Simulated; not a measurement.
# F6KRb2Bi, r2SCAN: a self-consistent calculation at fixed positions

Program: an electronic-structure code (development build), plane waves with its own PAW datasets. The cell is strained, with displaced atoms. It was generated, and needn't be a real material.

## Input

Lengths are in Å, energies in eV and positions fractional. Keys for the starting density, mixing and convergence are left out.

```yaml
crystal:
  lattice:
    - [-0.114595, 4.840969, 4.803454]
    - [4.74283, -0.052839, 4.741698]
    - [4.730722, 4.767105, -0.040731]
  atoms:
    - { symbol: F, position: [0.764108, 0.217849, 0.25974] }
    - { symbol: F, position: [0.27318, 0.749022, 0.225774] }
    - { symbol: F, position: [0.246459, 0.733682, 0.769769] }
    - { symbol: F, position: [0.772243, 0.27196, 0.735261] }
    - { symbol: F, position: [0.221905, 0.241828, 0.769459] }
    - { symbol: F, position: [0.766125, 0.771517, 0.233851] }
    - { symbol: K, position: [0.471572, 0.517892, 0.470634] }
    - { symbol: Rb, position: [0.271195, 0.247837, 0.243982] }
    - { symbol: Rb, position: [0.75802, 0.748124, 0.724524] }
    - { symbol: Bi, position: [0.997842, 0.981903, 0.019262] }
kpoints:
  mp_grid: { grid: [3, 3, 3], shift: [0.0, 0.5, 0.5] }
magnetization:
  spin_polarized: false
scf:
  occupations: { method: fermi_dirac }
  lower_state_search: "off"
hamiltonian:
  pseudopotentials: { kind: paw }
  xc: r2scan
basis:
  ecutwfc: 500
```

## Result

- Free energy: -25377.8320 eV per cell, -2537.7832 eV per atom (its zero depends on the PAW datasets)
- Energy extrapolated to zero smearing: -25377.8320 eV per cell
- Valence electrons: 84
- k-points at the start of the run: 14
- Spin: not polarised

Electrons near each atom are the smooth valence density's integral over a sphere (radii in Å: F 0.96, K 1.40, Rb 1.40, Bi 1.40). The spheres may overlap, only waves up to 11 Å⁻¹ are summed, and the values aren't ionic charges.

| Atom | Electrons |
|---|---|
| F 1 | 6.70 |
| F 2 | 6.72 |
| F 3 | 6.69 |
| F 4 | 6.67 |
| F 5 | 6.70 |
| F 6 | 6.73 |
| K 7 | 8.00 |
| Rb 8 | 7.42 |
| Rb 9 | 7.42 |
| Bi 10 | 12.53 |

Long-wave Fourier components of the smooth valence density, as its integral over the cell times exp(-iG·r), in electrons:

| h k l | d, Å | Re | Im |
|---|---|---|---|
| 1 0 0 | 5.645 | 6.56 | -1.06 |
| 0 1 0 | 5.549 | 5.30 | 2.15 |
| 0 0 1 | 5.532 | 5.92 | -2.66 |
| 1 1 1 | 5.469 | 9.24 | -1.80 |
| 1 0 1 | 4.829 | 17.8 | 0.13 |
| 1 1 0 | 4.792 | 18.3 | 1.70 |
| 0 1 1 | 4.792 | 18.4 | -1.71 |
| 1 -1 0 | 3.447 | 12.3 | 3.77 |
| 1 0 -1 | 3.425 | 12.1 | -5.11 |
| 2 1 1 | 3.408 | 12.4 | 4.16 |
| 0 1 -1 | 3.395 | 11.7 | 5.02 |
| 1 1 2 | 3.358 | 11.4 | 2.54 |
| 1 2 1 | 3.353 | 12.0 | -1.10 |
| 2 0 1 | 2.938 | 6.95 | -3.38 |

This state isn't known to be the ground state.
